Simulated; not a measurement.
# MnOGe2Hf2S2, r2SCAN: a self-consistent calculation at fixed positions

Program: an electronic-structure code (development build), plane waves with its own PAW datasets. The cell is a stack of two films. It was generated, and needn't be a real material.

## Input

Lengths are in Å, energies in eV and positions fractional. Keys for the starting density, mixing and convergence are left out.

```yaml
crystal:
  lattice:
    - [3.408792, 0.006941, 0.013448]
    - [-0.785765, 3.159302, -0.00987]
    - [0.048579, -0.025983, 12.147334]
  atoms:
    - { symbol: Mn, position: [0.300036, 0.489865, 0.050395] }
    - { symbol: O, position: [0.953045, 0.82561, 0.116992] }
    - { symbol: Ge, position: [0.12517, 0.810908, 0.289565] }
    - { symbol: Ge, position: [0.622137, 0.335544, 0.283935] }
    - { symbol: Hf, position: [0.133488, 0.324765, 0.497119] }
    - { symbol: Hf, position: [0.628821, 0.826838, 0.873006] }
    - { symbol: S, position: [0.125743, 0.326279, 0.773656] }
    - { symbol: S, position: [0.618815, 0.831248, 0.588871] }
kpoints:
  mp_grid: { grid: [5, 6, 2], shift: [0.5, 0.0, 0.5] }
magnetization:
  spin_polarized: true
scf:
  occupations: { method: gaussian, width: 0.0129 }
hamiltonian:
  pseudopotentials: { kind: paw }
  xc: r2scan
basis:
  ecutwfc: 500
```

## Result

- Free energy: -46355.4879 eV per cell, -5794.4360 eV per atom (its zero depends on the PAW datasets)
- Energy extrapolated to zero smearing: -46355.4877 eV per cell
- Valence electrons: 113
- k-points at the start of the run: 30
- Spin: collinear
- Total spin moment of the cell: about 3.4 μB

Electrons near each atom are the smooth valence density's integral over a sphere (radii in Å: Mn 1.40, O 0.95, Ge 1.40, Hf 1.40, S 1.32). The spheres may overlap, only waves up to 11 Å⁻¹ are summed, and the values aren't ionic charges. The spin moments are the program's own, from other spheres that don't overlap.

| Atom | Electrons | Spin moment, μB |
|---|---|---|
| Mn 1 | 14.23 | 3.44 |
| O 2 | 5.62 | 0.03 |
| Ge 3 | 13.88 | 0.01 |
| Ge 4 | 13.84 | 0.00 |
| Hf 5 | 24.16 | -0.03 |
| Hf 6 | 24.14 | -0.23 |
| S 7 | 5.61 | -0.01 |
| S 8 | 5.68 | 0.00 |

Long-wave Fourier components of the smooth valence density, as its integral over the cell times exp(-iG·r), in electrons:

| h k l | d, Å | Re | Im |
|---|---|---|---|
| 0 0 1 | 12.147 | 0.42 | -8.73 |
| 0 0 2 | 6.074 | 9.00 | 18.7 |
| 0 0 3 | 4.049 | -18.3 | 16.4 |
| 1 0 0 | 3.310 | 0.39 | -9.60 |
| 1 0 1 | 3.199 | -29.6 | 2.13 |
| 1 0 -1 | 3.188 | -7.84 | 22.1 |
| 0 1 0 | 3.161 | -9.65 | 3.98 |
| 0 1 -1 | 3.062 | 11.2 | 17.4 |
| 0 1 1 | 3.056 | -3.17 | 34.6 |
| 0 0 4 | 3.037 | 11.1 | -29.6 |
| 1 0 2 | 2.914 | -6.39 | -29.5 |
| 1 0 -2 | 2.898 | 20.9 | -7.12 |
| 0 1 -2 | 2.809 | -3.63 | -22.1 |
| 0 1 2 | 2.799 | -21.7 | -3.03 |

This state isn't known to be the ground state.
